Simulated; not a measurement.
# I4S4Co4Mg4, a composed functional: a self-consistent calculation at fixed positions

Program: an electronic-structure code (development build), plane waves with its own PAW datasets. The cell is a known structure type with other elements put in, at an estimated volume. It was generated, and needn't be a real material.

## Input

Lengths are in Å, energies in eV and positions fractional. Keys for the starting density, mixing and convergence are left out.

```yaml
crystal:
  lattice:
    - [6.94626013, 0.0, 0.0]
    - [0.0, 8.06802771, 0.0]
    - [0.0, 0.0, 6.7586536]
  atoms:
    - { symbol: I, position: [0.90745, 0.6283, 0.40367] }
    - { symbol: I, position: [0.09255, 0.3717, 0.90367] }
    - { symbol: I, position: [0.59255, 0.1283, 0.90367] }
    - { symbol: I, position: [0.40745, 0.8717, 0.40367] }
    - { symbol: S, position: [0.1089, 0.8466, 0.8838] }
    - { symbol: S, position: [0.8911, 0.1534, 0.3838] }
    - { symbol: S, position: [0.3911, 0.3466, 0.3838] }
    - { symbol: S, position: [0.6089, 0.6534, 0.8838] }
    - { symbol: Co, position: [0.0817, 0.3658, 0.2959] }
    - { symbol: Co, position: [0.9183, 0.6342, 0.7959] }
    - { symbol: Co, position: [0.4183, 0.8658, 0.7959] }
    - { symbol: Co, position: [0.5817, 0.1342, 0.2959] }
    - { symbol: Mg, position: [0.02798, 0.95721, 0.1831] }
    - { symbol: Mg, position: [0.97202, 0.04279, 0.6831] }
    - { symbol: Mg, position: [0.47202, 0.45721, 0.6831] }
    - { symbol: Mg, position: [0.52798, 0.54279, 0.1831] }
kpoints:
  mp_grid: { grid: [3, 3, 3], shift: [0.5, 0.5, 0.0] }
magnetization:
  spin_polarized: false
scf:
  occupations: { method: fermi_dirac }
  lower_state_search: "off"
hamiltonian:
  pseudopotentials: { kind: paw }
  xc: { exchange: { pbe: 0.75, slater: 0.25 }, correlation: pbe }
basis:
  ecutwfc: 420
```

## Result

- Free energy: -61469.7761 eV per cell, -3841.8610 eV per atom (its zero depends on the PAW datasets)
- Energy extrapolated to zero smearing: -61469.3859 eV per cell
- Valence electrons: 200
- k-points at the start of the run: 8
- Spin: not polarised

Electrons near each atom are the smooth valence density's integral over a sphere (radii in Å: I 1.40, S 1.32, Co 1.39, Mg 1.40). The spheres may overlap, only waves up to 11 Å⁻¹ are summed, and the values aren't ionic charges.

| Atom | Electrons |
|---|---|
| I 1 | 15.13 |
| I 2 | 15.13 |
| I 3 | 15.13 |
| I 4 | 15.13 |
| S 5 | 5.56 |
| S 6 | 5.56 |
| S 7 | 5.56 |
| S 8 | 5.56 |
| Co 9 | 16.68 |
| Co 10 | 16.68 |
| Co 11 | 16.68 |
| Co 12 | 16.68 |
| Mg 13 | 9.09 |
| Mg 14 | 9.09 |
| Mg 15 | 9.09 |
| Mg 16 | 9.09 |

Long-wave Fourier components of the smooth valence density, as its integral over the cell times exp(-iG·r), in electrons:

| h k l | d, Å | Re | Im |
|---|---|---|---|
| 1 1 0 | 5.264 | -27.2 | 0.00 |
| 1 -1 0 | 5.264 | -27.2 | 0.00 |
| 0 1 1 | 5.181 | -22.5 | -5.17 |
| 0 1 -1 | 5.181 | 22.5 | -5.17 |
| 1 1 1 | 4.153 | 5.98 | 3.96 |
| 1 1 -1 | 4.153 | -5.98 | 3.96 |
| 1 -1 1 | 4.153 | 5.98 | 3.96 |
| 1 -1 -1 | 4.153 | -5.98 | 3.96 |
| 0 2 0 | 4.034 | 13.1 | 0.00 |
| 1 2 0 | 3.488 | 61.8 | 0.00 |
| 1 -2 0 | 3.488 | -61.8 | 0.00 |
| 2 0 0 | 3.473 | 76.7 | 0.00 |
| 0 0 2 | 3.379 | -47.3 | 61.3 |
| 2 1 0 | 3.190 | -49.2 | 0.00 |

This state isn't known to be the ground state.
